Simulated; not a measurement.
# SnF2N2H4, a composed functional: a self-consistent calculation at fixed positions

Program: an electronic-structure code (development build), plane waves with its own PAW datasets. The cell is strained, with displaced atoms. It was generated, and needn't be a real material.

## Input

Lengths are in Å, energies in eV and positions fractional. Keys for the starting density, mixing and convergence are left out.

```yaml
crystal:
  lattice:
    - [0.012137, 3.274073, 0.01612]
    - [5.394134, -1.617062, 0.046927]
    - [1.328955, -0.018977, -4.898403]
  atoms:
    - { symbol: Sn, position: [0.99726, 0.004408, 0.974984] }
    - { symbol: F, position: [0.858432, 0.76774, 0.75289] }
    - { symbol: F, position: [0.109566, 0.224355, 0.238525] }
    - { symbol: "N", position: [0.622176, 0.219943, 0.777545] }
    - { symbol: "N", position: [0.402269, 0.797036, 0.230826] }
    - { symbol: H, position: [0.60092, 0.201223, 0.590893] }
    - { symbol: H, position: [0.400584, 0.78051, 0.4306] }
    - { symbol: H, position: [0.689709, 0.400029, 0.777563] }
    - { symbol: H, position: [0.309051, 0.592555, 0.221876] }
kpoints:
  mp_grid: { grid: [6, 4, 4], shift: [0.5, 0.5, 0.5] }
magnetization:
  spin_polarized: false
scf:
  occupations: { method: fermi_dirac }
  lower_state_search: "off"
hamiltonian:
  pseudopotentials: { kind: paw }
  xc: { exchange: r2scan, correlation: pbe }
total_charge: 2
basis:
  ecutwfc: 500
```

## Result

- Free energy: -8497.7794 eV per cell, -944.1977 eV per atom (its zero depends on the PAW datasets)
- Energy extrapolated to zero smearing: -8497.6943 eV per cell
- Valence electrons: 40
- k-points at the start of the run: 48
- Spin: not polarised

Electrons near each atom are the smooth valence density's integral over a sphere (radii in Å: Sn 1.40, F 0.96, N 1.02, H 0.66). The spheres may overlap, only waves up to 11 Å⁻¹ are summed, and the values aren't ionic charges.

| Atom | Electrons |
|---|---|
| Sn 1 | 12.47 |
| F 2 | 6.65 |
| F 3 | 6.57 |
| N 4 | 5.26 |
| N 5 | 4.98 |
| H 6 | 1.00 |
| H 7 | 0.96 |
| H 8 | 1.00 |
| H 9 | 0.75 |

Long-wave Fourier components of the smooth valence density, as its integral over the cell times exp(-iG·r), in electrons:

| h k l | d, Å | Re | Im |
|---|---|---|---|
| 0 1 0 | 5.226 | 14.0 | -0.45 |
| 0 0 1 | 4.912 | 11.4 | 1.82 |
| 0 1 1 | 4.137 | 6.52 | 0.00 |
| 0 1 -1 | 3.199 | 11.5 | -1.53 |
| 1 0 0 | 3.133 | 9.34 | 1.43 |
| 1 -1 0 | 3.116 | 10.3 | 1.16 |
| 1 -1 -1 | 2.737 | -3.51 | -1.07 |
| 1 0 1 | 2.724 | -4.82 | 0.84 |
| 0 2 0 | 2.613 | -8.08 | -0.45 |
| 0 2 1 | 2.594 | 6.01 | 0.07 |
| 1 0 -1 | 2.565 | 18.9 | -0.51 |
| 1 -1 1 | 2.536 | 17.4 | 1.76 |
| 0 1 2 | 2.476 | 4.84 | 1.85 |
| 0 0 2 | 2.456 | -8.60 | 1.84 |

This state isn't known to be the ground state.
